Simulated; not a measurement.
# LuPd2Ge2, a composed functional: a self-consistent calculation at fixed positions

Program: an electronic-structure code (development build), plane waves with its own PAW datasets. The cell is a known structure type with other elements put in, then strained and with its atoms displaced. It was generated, and needn't be a real material.

## Input

Lengths are in Å, energies in eV and positions fractional. Keys for the starting density, mixing and convergence are left out.

```yaml
crystal:
  lattice:
    - [-0.075987, 4.23042, -0.025738]
    - [4.129875, -0.075987, -0.015396]
    - [2.044687, 2.106878, -4.867355]
  atoms:
    - { symbol: Lu, position: [0.003032, 0.996339, 0.993976] }
    - { symbol: Pd, position: [0.754476, 0.254284, 0.502789] }
    - { symbol: Pd, position: [0.24725, 0.771869, 0.502528] }
    - { symbol: Ge, position: [0.372694, 0.381908, 0.238191] }
    - { symbol: Ge, position: [0.626791, 0.636099, 0.747985] }
kpoints:
  mp_grid: { grid: [5, 5, 4], shift: [0.0, 0.5, 0.5] }
magnetization:
  spin_polarized: false
scf:
  occupations: { method: fermi_dirac }
  lower_state_search: "off"
hamiltonian:
  pseudopotentials: { kind: paw }
  xc: { exchange: r2scan, correlation: pbe }
basis:
  ecutwfc: 500
```

## Result

- Free energy: -37320.2084 eV per cell, -7464.0417 eV per atom (its zero depends on the PAW datasets)
- Energy extrapolated to zero smearing: -37320.1814 eV per cell
- Valence electrons: 89
- k-points at the start of the run: 50
- Spin: not polarised

Electrons near each atom are the smooth valence density's integral over a sphere (radii in Å: Lu 1.40, Pd 1.40, Ge 1.40). The spheres may overlap, only waves up to 11 Å⁻¹ are summed, and the values aren't ionic charges.

| Atom | Electrons |
|---|---|
| Lu 1 | 22.78 |
| Pd 2 | 17.71 |
| Pd 3 | 17.70 |
| Ge 4 | 13.48 |
| Ge 5 | 13.57 |

Long-wave Fourier components of the smooth valence density, as its integral over the cell times exp(-iG·r), in electrons:

| h k l | d, Å | Re | Im |
|---|---|---|---|
| 0 0 1 | 4.846 | -8.40 | 1.34 |
| 1 0 1 | 3.893 | 2.57 | -0.35 |
| 1 0 0 | 3.858 | 4.69 | -0.40 |
| 0 1 1 | 3.808 | 1.67 | 1.55 |
| 0 1 0 | 3.787 | 5.57 | 1.19 |
| 1 -1 0 | 3.009 | 13.2 | -1.40 |
| 1 1 1 | 2.901 | 13.1 | 2.87 |
| 1 0 2 | 2.583 | 27.5 | 1.88 |
| 1 -1 1 | 2.560 | 36.2 | 1.20 |
| 0 1 2 | 2.554 | 27.8 | 1.75 |
| 1 -1 -1 | 2.553 | 36.0 | 0.66 |
| 1 0 -1 | 2.552 | 27.1 | -1.39 |
| 0 1 -1 | 2.535 | 26.2 | -1.36 |
| 1 1 2 | 2.505 | 36.3 | -1.14 |

This state isn't known to be the ground state.
